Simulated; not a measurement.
# SrGa4, PBE: a self-consistent calculation at fixed positions

Program: an electronic-structure code (development build), plane waves with its own PAW datasets. The cell is disordered. It was generated, and needn't be a real material.

## Input

Lengths are in Å, energies in eV and positions fractional. Keys for the starting density, mixing and convergence are left out.

```yaml
crystal:
  lattice:
    - [5.283451, 0.288653, 0.531936]
    - [0.335524, 4.671691, 0.471409]
    - [0.33894, 0.45095, 4.739849]
  atoms:
    - { symbol: Sr, position: [0.818718, 0.376756, 0.311112] }
    - { symbol: Ga, position: [0.479388, 0.622983, 0.829347] }
    - { symbol: Ga, position: [0.43146, 0.936754, 0.30556] }
    - { symbol: Ga, position: [0.946784, 0.791821, 0.721639] }
    - { symbol: Ga, position: [0.193051, 0.228902, 0.766641] }
kpoints:
  mp_grid: { grid: [4, 4, 4], shift: [0.5, 0.0, 0.0] }
magnetization:
  spin_polarized: false
scf:
  occupations: { method: fermi_dirac }
  lower_state_search: "off"
hamiltonian:
  pseudopotentials: { kind: paw }
  xc: pbe
basis:
  ecutwfc: 420
```

## Result

- Free energy: -18676.9280 eV per cell, -3735.3856 eV per atom (its zero depends on the PAW datasets)
- Energy extrapolated to zero smearing: -18676.8906 eV per cell
- Valence electrons: 62
- k-points at the start of the run: 32
- Spin: not polarised

Electrons near each atom are the smooth valence density's integral over a sphere (radii in Å: Sr 1.40, Ga 1.40). The spheres may overlap, only waves up to 11 Å⁻¹ are summed, and the values aren't ionic charges.

| Atom | Electrons |
|---|---|
| Sr 1 | 8.19 |
| Ga 2 | 11.96 |
| Ga 3 | 11.87 |
| Ga 4 | 11.97 |
| Ga 5 | 11.96 |

Long-wave Fourier components of the smooth valence density, as its integral over the cell times exp(-iG·r), in electrons:

| h k l | d, Å | Re | Im |
|---|---|---|---|
| 1 0 0 | 5.208 | -3.77 | -6.36 |
| 0 0 1 | 4.624 | -1.87 | 14.6 |
| 0 1 0 | 4.589 | 1.66 | 6.80 |
| 1 0 1 | 3.754 | 4.31 | 7.79 |
| 1 1 0 | 3.635 | -6.38 | -13.4 |
| 0 1 1 | 3.595 | -11.1 | -6.59 |
| 1 1 1 | 3.281 | -6.45 | 1.43 |
| 1 -1 0 | 3.279 | 6.31 | -0.39 |
| 1 0 -1 | 3.222 | -10.8 | -12.4 |
| 0 1 -1 | 3.000 | -0.17 | 7.56 |
| 1 -1 -1 | 2.716 | 9.27 | -23.9 |
| 1 -1 1 | 2.635 | 4.33 | 33.7 |
| 2 0 0 | 2.604 | 11.3 | 11.0 |
| 1 1 -1 | 2.565 | 12.7 | -2.88 |

This state isn't known to be the ground state.
